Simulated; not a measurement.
# As2Mn4F8, PBE: a self-consistent calculation at fixed positions

Program: an electronic-structure code (development build), plane waves with its own PAW datasets. The cell is a known structure type with other elements put in, then strained and with its atoms displaced. It was generated, and needn't be a real material.

## Input

Lengths are in Å, energies in eV and positions fractional. Keys for the starting density, mixing and convergence are left out.

```yaml
crystal:
  lattice:
    - [-0.030974, 6.046193, 0.026745]
    - [6.227833, -0.030974, 0.032521]
    - [3.07207, 2.985932, -4.931059]
  atoms:
    - { symbol: As, position: [0.022959, 0.046914, 0.999846] }
    - { symbol: As, position: [0.764239, 0.237244, 0.513559] }
    - { symbol: Mn, position: [0.887486, 0.578415, 0.788937] }
    - { symbol: Mn, position: [0.37412, 0.59156, 0.278589] }
    - { symbol: Mn, position: [0.402845, 0.636051, 0.743867] }
    - { symbol: Mn, position: [0.386214, 0.126824, 0.246195] }
    - { symbol: F, position: [0.570915, 0.354534, 0.240499] }
    - { symbol: F, position: [0.152431, 0.360249, 0.749447] }
    - { symbol: F, position: [0.1075, 0.427502, 0.228225] }
    - { symbol: F, position: [0.120029, 0.816778, 0.746683] }
    - { symbol: F, position: [0.10649, 0.851936, 0.291522] }
    - { symbol: F, position: [0.639405, 0.420466, 0.718708] }
    - { symbol: F, position: [0.64496, 0.867523, 0.259862] }
    - { symbol: F, position: [0.608931, 0.865182, 0.752911] }
kpoints:
  mp_grid: { grid: [4, 4, 4], shift: [0.5, 0.5, 0.0] }
magnetization:
  spin_polarized: false
scf:
  occupations: { method: fermi_dirac }
  lower_state_search: "off"
hamiltonian:
  pseudopotentials: { kind: paw }
  xc: pbe
basis:
  ecutwfc: 420
```

## Result

- Free energy: -31755.7458 eV per cell, -2268.2676 eV per atom (its zero depends on the PAW datasets)
- Energy extrapolated to zero smearing: -31755.2569 eV per cell
- Valence electrons: 146
- k-points at the start of the run: 32
- Spin: not polarised

Electrons near each atom are the smooth valence density's integral over a sphere (radii in Å: As 1.40, Mn 1.40, F 0.96). The spheres may overlap, only waves up to 11 Å⁻¹ are summed, and the values aren't ionic charges.

| Atom | Electrons |
|---|---|
| As 1 | 14.57 |
| As 2 | 14.10 |
| Mn 3 | 14.45 |
| Mn 4 | 14.26 |
| Mn 5 | 14.53 |
| Mn 6 | 14.54 |
| F 7 | 6.79 |
| F 8 | 6.83 |
| F 9 | 6.72 |
| F 10 | 6.72 |
| F 11 | 6.69 |
| F 12 | 6.73 |
| F 13 | 6.68 |
| F 14 | 6.73 |

Long-wave Fourier components of the smooth valence density, as its integral over the cell times exp(-iG·r), in electrons:

| h k l | d, Å | Re | Im |
|---|---|---|---|
| 0 1 0 | 5.300 | -12.9 | 1.94 |
| 0 1 1 | 5.249 | -8.22 | -12.2 |
| 1 0 0 | 5.183 | -6.33 | -6.69 |
| 1 0 1 | 5.142 | -3.14 | 5.98 |
| 0 0 1 | 4.960 | -1.35 | 1.06 |
| 1 -1 0 | 4.360 | -1.28 | 4.06 |
| 1 1 1 | 4.316 | 5.72 | -3.90 |
| 1 1 0 | 3.278 | 18.6 | -0.93 |
| 1 -1 1 | 3.276 | 16.7 | -6.79 |
| 1 -1 -1 | 3.273 | 20.8 | 1.73 |
| 1 1 2 | 3.234 | 20.7 | -10.8 |
| 0 2 1 | 3.114 | 19.3 | -8.85 |
| 2 0 1 | 3.023 | 21.8 | -5.06 |
| 0 1 -1 | 2.933 | 21.7 | 20.1 |

This state isn't known to be the ground state.
